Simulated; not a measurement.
# ReBr6K2, a composed functional: a self-consistent calculation at fixed positions

Program: an electronic-structure code (development build), plane waves with its own PAW datasets. The cell is strained, with displaced atoms. It was generated, and needn't be a real material.

## Input

Lengths are in Å, energies in eV and positions fractional. Keys for the starting density, mixing and convergence are left out.

```yaml
crystal:
  lattice:
    - [-0.006432, 5.167641, 5.23788]
    - [5.282977, -0.037334, 5.268782]
    - [5.255054, 5.17062, -0.009411]
  atoms:
    - { symbol: Re, position: [0.99676, 0.99747, 0.005207] }
    - { symbol: Br, position: [0.76459, 0.244721, 0.230447] }
    - { symbol: Br, position: [0.250864, 0.760355, 0.234491] }
    - { symbol: Br, position: [0.241417, 0.770928, 0.760871] }
    - { symbol: Br, position: [0.752853, 0.228157, 0.761437] }
    - { symbol: Br, position: [0.254487, 0.253422, 0.75218] }
    - { symbol: Br, position: [0.761559, 0.745943, 0.248676] }
    - { symbol: K, position: [0.239466, 0.25245, 0.253408] }
    - { symbol: K, position: [0.762615, 0.745523, 0.737361] }
kpoints:
  mp_grid: { grid: [3, 3, 3], shift: [0.0, 0.0, 0.0] }
magnetization:
  spin_polarized: false
scf:
  occupations: { method: tetrahedron }
  lower_state_search: "off"
hamiltonian:
  pseudopotentials: { kind: paw }
  xc:
    exchange: { pbe: { weight: 1.0, kappa: 0.823, mu: 0.1043 } }
    correlation: pbe
basis:
  ecutwfc: 420
```

## Result

- Free energy: -30027.1969 eV per cell, -3336.3552 eV per atom (its zero depends on the PAW datasets)
- Valence electrons: 75
- k-points at the start of the run: 14
- Spin: not polarised

Electrons near each atom are the smooth valence density's integral over a sphere (radii in Å: Re 1.40, Br 1.40, K 1.40). The spheres may overlap, only waves up to 11 Å⁻¹ are summed, and the values aren't ionic charges.

| Atom | Electrons |
|---|---|
| Re 1 | 13.44 |
| Br 2 | 6.09 |
| Br 3 | 6.08 |
| Br 4 | 6.10 |
| Br 5 | 6.07 |
| Br 6 | 6.02 |
| Br 7 | 6.06 |
| K 8 | 7.78 |
| K 9 | 7.78 |

Long-wave Fourier components of the smooth valence density, as the integral over the cell of the density times exp(-iG·r), in electrons:

| h k l | d, Å | Re | Im |
|---|---|---|---|
| 0 1 0 | 6.087 | 14.1 | 0.16 |
| 0 0 1 | 6.044 | 14.0 | -0.35 |
| 1 0 0 | 6.039 | 14.9 | 0.18 |
| 1 1 1 | 6.029 | 13.5 | -0.03 |
| 0 1 1 | 5.272 | 8.62 | 0.03 |
| 1 1 0 | 5.258 | 8.27 | 0.50 |
| 1 0 1 | 5.188 | 8.34 | -0.95 |
| 1 2 1 | 3.731 | 13.8 | 2.28 |
| 1 0 -1 | 3.715 | 13.7 | 0.66 |
| 1 -1 0 | 3.710 | 13.8 | -0.37 |
| 0 1 -1 | 3.707 | 13.7 | -0.59 |
| 1 1 2 | 3.686 | 13.8 | -0.30 |
| 2 1 1 | 3.679 | 13.6 | 0.64 |
| 0 2 1 | 3.185 | 8.36 | 0.23 |

This state isn't known to be the ground state.
